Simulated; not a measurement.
# H4Sn2, a composed functional: a self-consistent calculation at fixed positions

Program: an electronic-structure code (development build), plane waves with its own PAW datasets. The cell is a known structure type with other elements put in, at an estimated volume. It was generated, and needn't be a real material.

## Input

Lengths are in Å, energies in eV and positions fractional. Keys for the starting density, mixing and convergence are left out.

```yaml
crystal:
  lattice:
    - [5.017006, 0.0, 0.0]
    - [0.0, 5.017006, 0.0]
    - [0.0, 0.0, 3.355001]
  atoms:
    - { symbol: H, position: [0.306, 0.306, 0.0] }
    - { symbol: H, position: [0.194, 0.806, 0.5] }
    - { symbol: H, position: [0.694, 0.694, 0.0] }
    - { symbol: H, position: [0.806, 0.194, 0.5] }
    - { symbol: Sn, position: [0.0, 0.0, 0.0] }
    - { symbol: Sn, position: [0.5, 0.5, 0.5] }
kpoints:
  mp_grid: { grid: [4, 4, 5], shift: [0.5, 0.5, 0.5] }
magnetization:
  spin_polarized: false
scf:
  occupations: { method: fermi_dirac }
  lower_state_search: "off"
hamiltonian:
  pseudopotentials: { kind: paw }
  xc: { exchange: r2scan, correlation: pbesol }
basis:
  ecutwfc: 500
```

## Result

- Free energy: -12156.8924 eV per cell, -2026.1487 eV per atom (its zero depends on the PAW datasets)
- Energy extrapolated to zero smearing: -12156.8740 eV per cell
- Valence electrons: 32
- k-points at the start of the run: 9
- Spin: not polarised

Electrons near each atom are the smooth valence density's integral over a sphere (radii in Å: H 0.66, Sn 1.40). The spheres may overlap, only waves up to 11 Å⁻¹ are summed, and the values aren't ionic charges.

| Atom | Electrons |
|---|---|
| H 1 | 0.62 |
| H 2 | 0.62 |
| H 3 | 0.62 |
| H 4 | 0.62 |
| Sn 5 | 12.12 |
| Sn 6 | 12.12 |

Long-wave Fourier components of the smooth valence density, as its integral over the cell times exp(-iG·r), in electrons:

| h k l | d, Å | Re | Im |
|---|---|---|---|
| 1 1 0 | 3.548 | 18.8 | 0.00 |
| 1 -1 0 | 3.548 | 18.8 | 0.00 |
| 0 1 1 | 2.789 | 14.3 | 0.00 |
| 0 1 -1 | 2.789 | 14.3 | 0.00 |
| 1 0 1 | 2.789 | 14.3 | 0.00 |
| 1 0 -1 | 2.789 | 14.3 | 0.00 |
| 0 2 0 | 2.509 | 11.9 | 0.00 |
| 2 0 0 | 2.509 | 11.9 | 0.00 |
| 1 1 1 | 2.438 | -2.13 | 0.00 |
| 1 1 -1 | 2.438 | -2.13 | 0.00 |
| 1 -1 1 | 2.438 | 2.13 | 0.00 |
| 1 -1 -1 | 2.438 | 2.13 | 0.00 |
| 1 2 0 | 2.244 | 1.31 | 0.00 |
| 1 -2 0 | 2.244 | -1.31 | 0.00 |

This state isn't known to be the ground state.
